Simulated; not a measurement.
# Nb2MgBa3O9, r2SCAN: a self-consistent calculation at fixed positions

Program: an electronic-structure code (development build), plane waves with its own PAW datasets. The cell is a known structure type with other elements put in, at an estimated volume. It was generated, and needn't be a real material.

## Input

Lengths are in Å, energies in eV and positions fractional. Keys for the starting density, mixing and convergence are left out.

```yaml
crystal:
  lattice:
    - [2.886617, 4.999755, 0.0]
    - [-2.886607, 4.999755, 0.0]
    - [0.0, 0.0, 7.095422]
  atoms:
    - { symbol: Nb, position: [0.3333, 0.3334, 0.174] }
    - { symbol: Nb, position: [0.6667, 0.6666, 0.826] }
    - { symbol: Mg, position: [0.0, 0.0, 0.5] }
    - { symbol: Ba, position: [0.0, 0.0, 0.0] }
    - { symbol: Ba, position: [0.3333, 0.3334, 0.6659] }
    - { symbol: Ba, position: [0.6667, 0.6666, 0.3341] }
    - { symbol: O, position: [0.5, 0.5, 0.0] }
    - { symbol: O, position: [0.0, 0.5, 0.0] }
    - { symbol: O, position: [0.5, 0.0, 0.0] }
    - { symbol: O, position: [0.1732, 0.1732, 0.3216] }
    - { symbol: O, position: [0.6536, 0.1732, 0.3216] }
    - { symbol: O, position: [0.1732, 0.6536, 0.3216] }
    - { symbol: O, position: [0.3464, 0.8268, 0.6784] }
    - { symbol: O, position: [0.8268, 0.8268, 0.6784] }
    - { symbol: O, position: [0.8268, 0.3464, 0.6784] }
kpoints:
  mp_grid: { grid: [4, 4, 3], shift: [0.0, 0.0, 0.5] }
magnetization:
  spin_polarized: false
scf:
  occupations: { method: fermi_dirac }
  lower_state_search: "off"
hamiltonian:
  pseudopotentials: { kind: paw }
  xc: r2scan
basis:
  ecutwfc: 500
```

## Result

- Free energy: -34089.0521 eV per cell, -2272.6035 eV per atom (its zero depends on the PAW datasets)
- Energy extrapolated to zero smearing: -34089.0521 eV per cell
- Valence electrons: 120
- k-points at the start of the run: 17
- Spin: not polarised

Electrons near each atom are the smooth valence density's integral over a sphere (radii in Å: Nb 1.40, Mg 1.40, Ba 1.40, O 0.95). The spheres may overlap, only waves up to 11 Å⁻¹ are summed, and the values aren't ionic charges.

| Atom | Electrons |
|---|---|
| Nb 1 | 12.13 |
| Nb 2 | 12.13 |
| Mg 3 | 9.37 |
| Ba 4 | 7.39 |
| Ba 5 | 7.39 |
| Ba 6 | 7.39 |
| O 7 | 5.78 |
| O 8 | 5.78 |
| O 9 | 5.78 |
| O 10 | 5.78 |
| O 11 | 5.78 |
| O 12 | 5.78 |
| O 13 | 5.78 |
| O 14 | 5.78 |
| O 15 | 5.78 |

Long-wave Fourier components of the smooth valence density, as its integral over the cell times exp(-iG·r), in electrons:

| h k l | d, Å | Re | Im |
|---|---|---|---|
| 0 0 1 | 7.095 | 3.32 | 0.00 |
| 1 0 0 | 5.000 | -2.79 | 0.00 |
| 1 1 0 | 5.000 | -2.79 | 0.00 |
| 0 1 0 | 5.000 | -2.81 | 0.00 |
| 1 0 1 | 4.087 | -25.0 | 0.00 |
| 1 0 -1 | 4.087 | 3.52 | 0.00 |
| 1 1 1 | 4.087 | 3.52 | 0.00 |
| 1 1 -1 | 4.087 | -25.0 | 0.00 |
| 0 1 1 | 4.087 | -25.0 | 0.00 |
| 0 1 -1 | 4.087 | 3.52 | 0.00 |
| 0 0 2 | 3.548 | -5.03 | 0.00 |
| 1 0 2 | 2.893 | 1.87 | 0.00 |
| 1 0 -2 | 2.893 | 16.1 | 0.00 |
| 1 1 2 | 2.893 | 16.1 | 0.00 |

This state isn't known to be the ground state.
